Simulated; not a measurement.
# Pd3Tl3Rb3, PBE: a self-consistent calculation at fixed positions

Program: an electronic-structure code (development build), plane waves with its own PAW datasets. The cell is a known structure type with other elements put in, then strained and with its atoms displaced. It was generated, and needn't be a real material.

## Input

Lengths are in Å, energies in eV and positions fractional. Keys for the starting density, mixing and convergence are left out.

```yaml
crystal:
  lattice:
    - [4.171127, 7.212674, -0.0117]
    - [-4.172917, 7.213707, 0.009741]
    - [-0.01038, -0.000547, 4.017186]
  atoms:
    - { symbol: Pd, position: [0.964035, 0.014385, 0.513717] }
    - { symbol: Tl, position: [0.227693, 0.748347, 0.969854] }
    - { symbol: Tl, position: [0.755593, 0.995581, 0.02507] }
    - { symbol: Tl, position: [0.018601, 0.231823, 0.030966] }
    - { symbol: Pd, position: [0.314247, 0.360987, 0.021479] }
    - { symbol: Pd, position: [0.67251, 0.67321, 0.994972] }
    - { symbol: Rb, position: [0.593281, 0.406711, 0.526426] }
    - { symbol: Rb, position: [0.417746, 0.967971, 0.489471] }
    - { symbol: Rb, position: [0.006741, 0.566203, 0.54544] }
kpoints:
  mp_grid: { grid: [3, 3, 5], shift: [0.0, 0.0, 0.0] }
magnetization:
  spin_polarized: false
scf:
  occupations: { method: fermi_dirac }
  lower_state_search: "off"
hamiltonian:
  pseudopotentials: { kind: paw }
  xc: pbe
basis:
  ecutwfc: 420
```

## Result

- Free energy: -65051.9237 eV per cell, -7227.9915 eV per atom (its zero depends on the PAW datasets)
- Energy extrapolated to zero smearing: -65051.8582 eV per cell
- Valence electrons: 120
- k-points at the start of the run: 23
- Spin: not polarised

Electrons near each atom are the smooth valence density's integral over a sphere (radii in Å: Pd 1.40, Tl 1.40, Rb 1.40). The spheres may overlap, only waves up to 11 Å⁻¹ are summed, and the values aren't ionic charges.

| Atom | Electrons |
|---|---|
| Pd 1 | 17.30 |
| Tl 2 | 11.28 |
| Tl 3 | 11.33 |
| Tl 4 | 11.29 |
| Pd 5 | 17.16 |
| Pd 6 | 17.16 |
| Rb 7 | 7.53 |
| Rb 8 | 7.53 |
| Rb 9 | 7.57 |

Long-wave Fourier components of the smooth valence density, as its integral over the cell times exp(-iG·r), in electrons:

| h k l | d, Å | Re | Im |
|---|---|---|---|
| 0 1 0 | 7.224 | 4.87 | 1.26 |
| 1 0 0 | 7.222 | 9.86 | 2.05 |
| 1 1 0 | 7.213 | 5.87 | 3.45 |
| 1 -1 0 | 4.172 | 26.7 | 16.3 |
| 1 2 0 | 4.167 | 27.2 | 0.61 |
| 2 1 0 | 4.166 | 26.4 | -1.67 |
| 0 0 1 | 4.017 | 23.7 | 0.46 |
| 0 2 0 | 3.612 | 5.27 | 1.13 |
| 2 0 0 | 3.611 | -3.19 | 0.03 |
| 2 2 0 | 3.607 | 0.45 | 8.84 |
| 1 0 -1 | 3.518 | -10.9 | -5.37 |
| 0 1 1 | 3.517 | -19.7 | 1.24 |
| 1 1 -1 | 3.510 | -15.6 | -1.60 |
| 1 1 1 | 3.509 | -14.8 | 4.36 |

This state isn't known to be the ground state.
